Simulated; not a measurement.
# Ga3Mg3La3, a composed functional: a self-consistent calculation at fixed positions

Program: an electronic-structure code (development build), plane waves with its own PAW datasets. The cell is strained, with displaced atoms. It was generated, and needn't be a real material.

## Input

Lengths are in Å, energies in eV and positions fractional. Keys for the starting density, mixing and convergence are left out.

```yaml
crystal:
  lattice:
    - [7.473568, -0.036057, -0.012137]
    - [-3.76801, 6.475951, -0.036702]
    - [-0.007338, -0.029858, 4.42086]
  atoms:
    - { symbol: Ga, position: [0.317466, 0.661337, 0.497617] }
    - { symbol: Ga, position: [0.660647, 0.331902, 0.501169] }
    - { symbol: Ga, position: [0.996897, 0.008546, 0.021254] }
    - { symbol: Mg, position: [0.241614, 0.992804, 0.498262] }
    - { symbol: Mg, position: [0.755466, 0.737948, 0.51408] }
    - { symbol: Mg, position: [0.005845, 0.237547, 0.493893] }
    - { symbol: La, position: [0.580012, 0.00753, 0.990046] }
    - { symbol: La, position: [0.421225, 0.424567, 0.007793] }
    - { symbol: La, position: [0.000104, 0.575851, 0.999866] }
kpoints:
  mp_grid: { grid: [3, 3, 4], shift: [0.0, 0.5, 0.5] }
magnetization:
  spin_polarized: false
scf:
  occupations: { method: cold, width: 0.0247 }
  lower_state_search: "off"
hamiltonian:
  pseudopotentials: { kind: paw }
  xc: { exchange: b88, correlation: none }
basis:
  ecutwfc: 420
```

## Result

- Free energy: -35566.9343 eV per cell, -3951.8816 eV per atom (its zero depends on the PAW datasets)
- Energy extrapolated to zero smearing: -35566.9344 eV per cell
- Valence electrons: 102
- k-points at the start of the run: 18
- Spin: not polarised

Electrons near each atom are the smooth valence density's integral over a sphere (radii in Å: Ga 1.40, Mg 1.40, La 1.40). The spheres may overlap, only waves up to 11 Å⁻¹ are summed, and the values aren't ionic charges.

| Atom | Electrons |
|---|---|
| Ga 1 | 12.21 |
| Ga 2 | 12.23 |
| Ga 3 | 12.16 |
| Mg 4 | 9.01 |
| Mg 5 | 9.00 |
| Mg 6 | 9.03 |
| La 7 | 8.27 |
| La 8 | 8.30 |
| La 9 | 8.29 |

Long-wave Fourier components of the smooth valence density, as its integral over the cell times exp(-iG·r), in electrons:

| h k l | d, Å | Re | Im |
|---|---|---|---|
| 1 -1 0 | 6.496 | 2.90 | -0.76 |
| 0 1 0 | 6.457 | 2.06 | -0.87 |
| 1 0 0 | 6.441 | 3.97 | -0.82 |
| 0 0 1 | 4.420 | -15.9 | -1.12 |
| 1 -2 0 | 3.746 | 14.6 | -3.00 |
| 2 -1 0 | 3.737 | 18.6 | 8.53 |
| 1 1 0 | 3.715 | 17.5 | -4.47 |
| 0 1 -1 | 3.671 | 9.38 | 0.02 |
| 1 0 -1 | 3.661 | 8.41 | 2.86 |
| 1 -1 1 | 3.661 | 8.09 | 0.91 |
| 1 -1 -1 | 3.648 | 7.20 | 3.36 |
| 1 0 1 | 3.629 | 5.92 | -0.48 |
| 0 1 1 | 3.625 | 7.45 | -1.77 |
| 2 -2 0 | 3.248 | 3.06 | 0.81 |

This state isn't known to be the ground state.
